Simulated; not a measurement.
# Cu2Sc2O4, r2SCAN +U: a self-consistent calculation at fixed positions

Program: an electronic-structure code (development build), plane waves with its own PAW datasets. The cell matches entry 4000161 of the Crystallography Open Database, at 0.979 times its volume per atom.

## Input

Lengths are in Å, energies in eV and positions fractional. Keys for the starting density, mixing and convergence are left out.

```yaml
crystal:
  lattice:
    - [3.19502649, 0.0, 0.0]
    - [-1.59751324, 2.76697059, 0.0]
    - [0.0, 0.0, 11.32604266]
  atoms:
    - { symbol: Cu, position: [0.3333, 0.6667, 0.25] }
    - { symbol: Cu, position: [0.6666, 0.3333, 0.75] }
    - { symbol: Sc, position: [0.0, 0.0, 0.0] }
    - { symbol: Sc, position: [0.0, 0.0, 0.5] }
    - { symbol: O, position: [0.3333, 0.6667, 0.0895] }
    - { symbol: O, position: [0.6666, 0.3333, 0.5895] }
    - { symbol: O, position: [0.3333, 0.6667, 0.4105] }
    - { symbol: O, position: [0.6667, 0.3334, 0.9105] }
kpoints:
  mp_grid: { grid: [6, 6, 2], shift: [0.0, 0.0, 0.0] }
magnetization:
  spin_polarized: true
scf:
  occupations: { method: fermi_dirac }
hamiltonian:
  pseudopotentials: { kind: paw }
  xc: r2scan
  hubbard:
    projectors: all-electron-ortho-atomic
    sites: [{ species: Cu, l: d, u: 3.1, j: 0.56 }]
basis:
  ecutwfc: 500
```

## Result

- Free energy: -19827.6045 eV per cell, -2478.4506 eV per atom (its zero depends on the PAW datasets)
- Energy extrapolated to zero smearing: -19827.6045 eV per cell
- Valence electrons: 84
- k-points at the start of the run: 40
- Spin: collinear, with every site's spin moment under 0.01 μB

Electrons near each atom are the smooth valence density's integral over a sphere (radii in Å: Cu 1.40, Sc 1.40, O 0.95). The spheres may overlap, only waves up to 11 Å⁻¹ are summed, and the values aren't ionic charges.

| Atom | Electrons |
|---|---|
| Cu 1 | 19.11 |
| Cu 2 | 19.11 |
| Sc 3 | 10.01 |
| Sc 4 | 10.01 |
| O 5 | 5.83 |
| O 6 | 5.83 |
| O 7 | 5.83 |
| O 8 | 5.83 |

Long-wave Fourier components of the smooth valence density, as its integral over the cell times exp(-iG·r), in electrons:

| h k l | d, Å | Re | Im |
|---|---|---|---|
| 0 0 2 | 5.663 | -7.16 | 0.00 |
| 0 0 4 | 2.832 | 29.6 | 0.00 |
| 1 0 0 | 2.767 | -11.0 | -0.01 |
| 1 -1 0 | 2.767 | -11.0 | -0.01 |
| 0 1 0 | 2.767 | -10.9 | 0.00 |
| 1 0 1 | 2.688 | -31.6 | -0.01 |
| 1 0 -1 | 2.688 | 31.6 | 0.01 |
| 1 -1 1 | 2.688 | 31.6 | 0.01 |
| 1 -1 -1 | 2.688 | -31.6 | -0.01 |
| 0 1 1 | 2.688 | 31.6 | 0.00 |
| 0 1 -1 | 2.688 | -31.6 | 0.00 |
| 1 0 2 | 2.486 | 20.4 | 0.01 |
| 1 0 -2 | 2.486 | 20.4 | 0.00 |
| 1 -1 2 | 2.486 | 20.4 | 0.00 |

This state isn't known to be the ground state.
